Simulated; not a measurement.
# Yb2Co2O8, r2SCAN: a self-consistent calculation at fixed positions

Program: an electronic-structure code (development build), plane waves with its own PAW datasets. The cell is a known structure type with other elements put in, at an estimated volume. It was generated, and needn't be a real material.

## Input

Lengths are in Å, energies in eV and positions fractional. Keys for the starting density, mixing and convergence are left out.

```yaml
crystal:
  lattice:
    - [-3.507281, 3.507281, 3.088872]
    - [3.507281, -3.507281, 3.088872]
    - [3.507281, 3.507281, -3.088872]
  atoms:
    - { symbol: Yb, position: [0.0, 0.0, 0.0], spin: 1.0 }
    - { symbol: Yb, position: [0.75, 0.25, 0.5], spin: 1.0 }
    - { symbol: Co, position: [0.5, 0.5, 0.0], spin: 3.0 }
    - { symbol: Co, position: [0.25, 0.75, 0.5], spin: 3.0 }
    - { symbol: O, position: [0.514, 0.332, 0.182] }
    - { symbol: O, position: [0.082, 0.4, 0.318] }
    - { symbol: O, position: [0.15, 0.332, 0.818] }
    - { symbol: O, position: [0.082, 0.764, 0.682] }
    - { symbol: O, position: [0.236, 0.918, 0.318] }
    - { symbol: O, position: [0.668, 0.486, 0.818] }
    - { symbol: O, position: [0.6, 0.918, 0.682] }
    - { symbol: O, position: [0.668, 0.85, 0.182] }
kpoints:
  mp_grid: { grid: [4, 4, 4], shift: [0.5, 0.5, 0.5] }
magnetization:
  spin_polarized: true
scf:
  occupations: { method: fermi_dirac }
hamiltonian:
  pseudopotentials: { kind: paw }
  xc: r2scan
basis:
  ecutwfc: 500
```

## Result

- Free energy: -42423.8218 eV per cell, -3535.3185 eV per atom (its zero depends on the PAW datasets)
- Energy extrapolated to zero smearing: -42423.7197 eV per cell
- Valence electrons: 130
- k-points at the start of the run: 11
- Spin: collinear
- Total spin moment of the cell: about 1.9 μB

Electrons near each atom are the smooth valence density's integral over a sphere (radii in Å: Yb 1.40, Co 1.39, O 0.95). The spheres may overlap, only waves up to 11 Å⁻¹ are summed, and the values aren't ionic charges. The spin moments are the program's own, from other spheres that don't overlap.

| Atom | Electrons | Spin moment, μB |
|---|---|---|
| Yb 1 | 21.95 | 0.78 |
| Yb 2 | 21.95 | 0.78 |
| Co 3 | 19.77 | 0.03 |
| Co 4 | 19.77 | 0.03 |
| O 5 | 5.75 | 0.03 |
| O 6 | 5.75 | 0.03 |
| O 7 | 5.75 | 0.03 |
| O 8 | 5.75 | 0.03 |
| O 9 | 5.75 | 0.03 |
| O 10 | 5.75 | 0.03 |
| O 11 | 5.75 | 0.03 |
| O 12 | 5.75 | 0.03 |

Long-wave Fourier components of the smooth valence density, as its integral over the cell times exp(-iG·r), in electrons:

| h k l | d, Å | Re | Im |
|---|---|---|---|
| 0 1 0 | 4.636 | 3.26 | -3.26 |
| 0 1 -1 | 4.636 | 3.26 | 3.26 |
| 1 0 0 | 4.636 | 3.26 | 3.26 |
| 1 0 -1 | 4.636 | 3.26 | -3.26 |
| 1 -1 1 | 3.507 | 68.3 | 0.00 |
| 1 -1 -1 | 3.507 | 68.3 | 0.00 |
| 0 1 1 | 2.797 | -3.12 | -3.12 |
| 0 1 -2 | 2.797 | -3.12 | 3.12 |
| 1 0 1 | 2.797 | -3.12 | 3.12 |
| 1 0 -2 | 2.797 | -3.12 | -3.12 |
| 1 -2 0 | 2.797 | -3.12 | 3.12 |
| 1 -2 1 | 2.797 | -3.12 | -3.12 |
| 2 -1 0 | 2.797 | -3.12 | 3.12 |
| 2 -1 -1 | 2.797 | -3.12 | -3.12 |

A later search on this cell and these settings reached a state 1.1 meV per atom lower, so the state above isn't the ground state.
